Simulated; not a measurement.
# V2F6, PBE +U: a self-consistent calculation at fixed positions

Program: an electronic-structure code (development build), plane waves with its own PAW datasets. The cell is a slab in vacuum. It was generated, and needn't be a real material.

## Input

Lengths are in Å, energies in eV and positions fractional. Keys for the starting density, mixing and convergence are left out.

```yaml
crystal:
  lattice:
    - [5.085139, 0.0, 0.0]
    - [2.486573, -4.345494, 0.0]
    - [0.0, 0.0, 20.18632132]
  atoms:
    - { symbol: V, position: [0.966966, 0.951831, 0.42107722], spin: 2.0 }
    - { symbol: V, position: [0.31068, 0.292668, 0.52788639], spin: -2.0 }
    - { symbol: F, position: [0.396796, 0.953724, 0.57892278], spin: 0.0 }
    - { symbol: F, position: [0.985392, 0.575155, 0.57587278], spin: 0.0 }
    - { symbol: F, position: [0.59106, 0.353865, 0.57235265], spin: 0.0 }
    - { symbol: F, position: [0.25366, 0.617201, 0.46804142], spin: 0.0 }
    - { symbol: F, position: [0.641418, 0.009122, 0.47067882], spin: 0.0 }
    - { symbol: F, position: [0.03134, 0.228886, 0.47021661], spin: 0.0 }
kpoints:
  mp_grid: { grid: [4, 4, 1], shift: [0.5, 0.5, 0.0] }
magnetization:
  spin_polarized: true
scf:
  occupations: { method: cold, width: 0.0285 }
  lower_state_search: "off"
hamiltonian:
  pseudopotentials: { kind: paw }
  xc: pbe
  hubbard:
    projectors: all-electron-ortho-atomic
    sites: [{ species: V, l: d, u_eff: 6.71 }]
efield:
  axis: 3
  dipole_correction: true
  amplitude: -0.277
basis:
  ecutwfc: 420
```

## Result

- Free energy: -10669.0688 eV per cell, -1333.6336 eV per atom (its zero depends on the PAW datasets)
- Energy extrapolated to zero smearing: -10669.0688 eV per cell
- Valence electrons: 68
- k-points at the start of the run: 8
- Spin: collinear
- Total spin moment of the cell: about 2.0 μB

Electrons near each atom are the smooth valence density's integral over a sphere (radii in Å: V 1.40, F 0.96). The spheres may overlap, only waves up to 11 Å⁻¹ are summed, and the values aren't ionic charges. The spin moments are the program's own, from other spheres that don't overlap.

| Atom | Electrons | Spin moment, μB |
|---|---|---|
| V 1 | 12.74 | 1.97 |
| V 2 | 13.24 | -0.84 |
| F 3 | 6.65 | 0.03 |
| F 4 | 6.65 | 0.04 |
| F 5 | 6.66 | 0.02 |
| F 6 | 6.81 | 0.00 |
| F 7 | 6.81 | 0.00 |
| F 8 | 6.79 | 0.00 |

Long-wave Fourier components of the smooth valence density, as its integral over the cell times exp(-iG·r), in electrons:

| h k l | d, Å | Re | Im |
|---|---|---|---|
| 0 0 1 | 20.186 | -63.0 | 2.06 |
| 0 0 2 | 10.093 | 49.4 | -3.38 |
| 0 0 3 | 6.729 | -30.7 | 3.38 |
| 0 0 4 | 5.047 | 11.5 | -1.76 |
| 1 0 0 | 4.414 | 4.23 | -9.54 |
| 1 1 0 | 4.364 | -2.40 | 13.6 |
| 0 1 0 | 4.346 | 6.06 | -9.19 |
| 1 0 1 | 4.312 | -1.47 | 1.92 |
| 1 0 -1 | 4.312 | -5.45 | 17.0 |
| 1 1 1 | 4.266 | 5.22 | -20.3 |
| 1 1 -1 | 4.266 | 0.46 | -5.48 |
| 0 1 1 | 4.248 | -2.49 | 2.60 |
| 0 1 -1 | 4.248 | -7.81 | 16.0 |
| 1 0 2 | 4.044 | -2.11 | 4.01 |

This state isn't known to be the ground state.
